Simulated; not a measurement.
# CaMg2As2, PBE: a self-consistent calculation at fixed positions

Program: an electronic-structure code (development build), plane waves with its own PAW datasets. The cell matches entry 7221199 of the Crystallography Open Database, at 1.024 times its volume per atom.

## Input

Lengths are in Å, energies in eV and positions fractional. Keys for the starting density, mixing and convergence are left out.

```yaml
crystal:
  lattice:
    - [2.187119, 3.788202, 0.0]
    - [-2.187119, 3.788202, 0.0]
    - [0.0, 0.0, 7.18625]
  atoms:
    - { symbol: Ca, position: [0.0, 0.0, 0.0] }
    - { symbol: Mg, position: [0.3333, 0.3334, 0.6342] }
    - { symbol: Mg, position: [0.6667, 0.6666, 0.3658] }
    - { symbol: As, position: [0.3333, 0.3334, 0.2507] }
    - { symbol: As, position: [0.6667, 0.6666, 0.7493] }
kpoints:
  mp_grid: { grid: [5, 5, 3], shift: [0.0, 0.0, 0.0] }
magnetization:
  spin_polarized: false
scf:
  occupations: { method: fermi_dirac }
  lower_state_search: "off"
hamiltonian:
  pseudopotentials: { kind: paw }
  xc: pbe
basis:
  ecutwfc: 420
```

## Result

- Free energy: -15381.4660 eV per cell, -3076.2932 eV per atom (its zero depends on the PAW datasets)
- Energy extrapolated to zero smearing: -15381.4659 eV per cell
- Valence electrons: 60
- k-points at the start of the run: 24
- Spin: not polarised

Electrons near each atom are the smooth valence density's integral over a sphere (radii in Å: Ca 1.40, Mg 1.40, As 1.40). The spheres may overlap, only waves up to 11 Å⁻¹ are summed, and the values aren't ionic charges.

| Atom | Electrons |
|---|---|
| Ca 1 | 8.39 |
| Mg 2 | 8.99 |
| Mg 3 | 8.99 |
| As 4 | 14.20 |
| As 5 | 14.20 |

Long-wave Fourier components of the smooth valence density, as its integral over the cell times exp(-iG·r), in electrons:

| h k l | d, Å | Re | Im |
|---|---|---|---|
| 0 0 1 | 7.186 | -3.61 | 0.00 |
| 1 0 0 | 3.788 | -12.8 | 0.00 |
| 1 1 0 | 3.788 | -12.8 | 0.00 |
| 0 1 0 | 3.788 | -12.8 | 0.00 |
| 0 0 2 | 3.593 | -18.0 | 0.00 |
| 1 0 1 | 3.351 | 1.82 | 0.00 |
| 1 0 -1 | 3.351 | 20.3 | 0.00 |
| 1 1 1 | 3.351 | 20.3 | 0.00 |
| 1 1 -1 | 3.351 | 1.82 | 0.00 |
| 0 1 1 | 3.351 | 1.83 | 0.00 |
| 0 1 -1 | 3.351 | 20.3 | 0.00 |
| 1 0 2 | 2.607 | 3.51 | 0.00 |
| 1 0 -2 | 2.607 | 26.0 | 0.00 |
| 1 1 2 | 2.607 | 26.0 | 0.00 |

This state isn't known to be the ground state.
